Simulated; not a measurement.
# Pb3Yb, PBE with spin-orbit coupling: a self-consistent calculation at fixed positions

Program: an electronic-structure code (development build), plane waves with its own PAW datasets. The cell is a crystal's, with a point defect. It was generated, and needn't be a real material.

## Input

Lengths are in Å, energies in eV and positions fractional. Keys for the starting density, mixing and convergence are left out.

```yaml
crystal:
  lattice:
    - [4.797788, -0.00419, -0.029007]
    - [-0.00419, 4.765241, 0.030287]
    - [-0.029007, 0.030287, 4.845462]
  atoms:
    - { symbol: Pb, position: [0.964385, 0.032236, 0.074249] }
    - { symbol: Yb, position: [0.072299, 0.55817, 0.51155] }
    - { symbol: Pb, position: [0.449665, 0.954007, 0.435166] }
    - { symbol: Pb, position: [0.491061, 0.499451, 0.06129] }
kpoints:
  mp_grid: { grid: [4, 4, 4], shift: [0.0, 0.0, 0.5] }
magnetization:
  noncollinear: true
  spin_orbit: true
scf:
  occupations: { method: cold, width: 0.1327 }
hamiltonian:
  pseudopotentials: { kind: paw_fr }
  xc: pbe
basis:
  ecutwfc: 420
```

## Result

- Free energy: -49645.5834 eV per cell, -12411.3958 eV per atom (its zero depends on the PAW datasets)
- Energy extrapolated to zero smearing: -49645.6183 eV per cell
- Valence electrons: 66
- k-points at the start of the run: 32
- Spin: spinor wavefunctions, with every site's spin moment under 0.01 μB

Electrons near each atom are the smooth valence density's integral over a sphere (radii in Å: Pb 1.40, Yb 1.40). The spheres may overlap, only waves up to 11 Å⁻¹ are summed, and the values aren't ionic charges.

| Atom | Electrons |
|---|---|
| Pb 1 | 12.17 |
| Yb 2 | 22.16 |
| Pb 3 | 12.30 |
| Pb 4 | 12.19 |

Long-wave Fourier components of the smooth valence density, as its integral over the cell times exp(-iG·r), in electrons:

| h k l | d, Å | Re | Im |
|---|---|---|---|
| 0 0 1 | 4.845 | -10.5 | -11.6 |
| 1 0 0 | 4.798 | 7.69 | -10.4 |
| 0 1 0 | 4.765 | -8.78 | 8.07 |
| 1 0 -1 | 3.430 | -8.93 | 7.73 |
| 0 1 1 | 3.419 | 8.18 | -15.0 |
| 1 0 1 | 3.389 | -8.59 | 15.1 |
| 1 -1 0 | 3.384 | -9.79 | 5.27 |
| 1 1 0 | 3.378 | -1.92 | 8.75 |
| 0 1 -1 | 3.376 | 8.67 | -5.18 |
| 1 -1 -1 | 2.797 | 32.8 | 5.47 |
| 1 1 1 | 2.772 | 26.1 | -11.5 |
| 1 1 -1 | 2.770 | 30.3 | -3.14 |
| 1 -1 1 | 2.752 | 34.8 | -2.11 |
| 0 0 2 | 2.422 | 25.5 | -6.37 |

A later search on this cell and these settings reached a state 3.4 meV per atom lower, so the state above isn't the ground state.
